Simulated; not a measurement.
# Cs2Cl2, r2SCAN: a self-consistent calculation at fixed positions

Program: an electronic-structure code (development build), plane waves with its own PAW datasets. The cell is strained, with displaced atoms. It was generated, and needn't be a real material.

## Input

Lengths are in Å, energies in eV and positions fractional. Keys for the starting density, mixing and convergence are left out.

```yaml
crystal:
  lattice:
    - [4.122438, -0.041629, -4.043481]
    - [-0.016168, 4.060898, 0.025461]
    - [4.209701, 0.009293, 4.130744]
  atoms:
    - { symbol: Cs, position: [0.99604, 0.009258, 0.993792] }
    - { symbol: Cs, position: [0.498113, 0.014169, 0.512946] }
    - { symbol: Cl, position: [0.002111, 0.528042, 0.497612] }
    - { symbol: Cl, position: [0.48383, 0.488317, 0.982502] }
kpoints:
  mp_grid: { grid: [3, 5, 3], shift: [0.5, 0.0, 0.5] }
magnetization:
  spin_polarized: false
scf:
  occupations: { method: methfessel_paxton, width: 0.1639 }
  lower_state_search: "off"
hamiltonian:
  pseudopotentials: { kind: paw }
  xc: r2scan
basis:
  ecutwfc: 500
```

## Result

- Free energy: -13547.8305 eV per cell, -3386.9576 eV per atom (its zero depends on the PAW datasets)
- Energy extrapolated to zero smearing: -13547.8305 eV per cell
- Valence electrons: 32
- k-points at the start of the run: 23
- Spin: not polarised

Electrons near each atom are the smooth valence density's integral over a sphere (radii in Å: Cs 1.40, Cl 1.28). The spheres may overlap, only waves up to 11 Å⁻¹ are summed, and the values aren't ionic charges.

| Atom | Electrons |
|---|---|
| Cs 1 | 6.69 |
| Cs 2 | 6.69 |
| Cl 3 | 6.23 |
| Cl 4 | 6.23 |

Long-wave Fourier components of the smooth valence density, as its integral over the cell times exp(-iG·r), in electrons:

| h k l | d, Å | Re | Im |
|---|---|---|---|
| 0 0 1 | 5.897 | -0.02 | 1.36 |
| 1 0 0 | 5.773 | 0.03 | -0.61 |
| 1 0 1 | 4.165 | -0.32 | -1.10 |
| 1 0 -1 | 4.086 | -0.47 | 0.56 |
| 0 1 0 | 4.061 | -0.41 | -0.19 |
| 0 1 1 | 3.350 | 0.07 | -0.87 |
| 1 -1 0 | 3.344 | 0.06 | -0.62 |
| 0 1 -1 | 3.339 | -0.09 | -0.95 |
| 1 1 0 | 3.299 | 0.02 | 1.63 |
| 0 0 2 | 2.948 | 12.6 | 0.63 |
| 1 -1 1 | 2.919 | 12.3 | 1.48 |
| 1 -1 -1 | 2.899 | 12.2 | 0.84 |
| 1 1 1 | 2.896 | 12.0 | -0.05 |
| 2 0 0 | 2.886 | 12.1 | 0.79 |

This state isn't known to be the ground state.
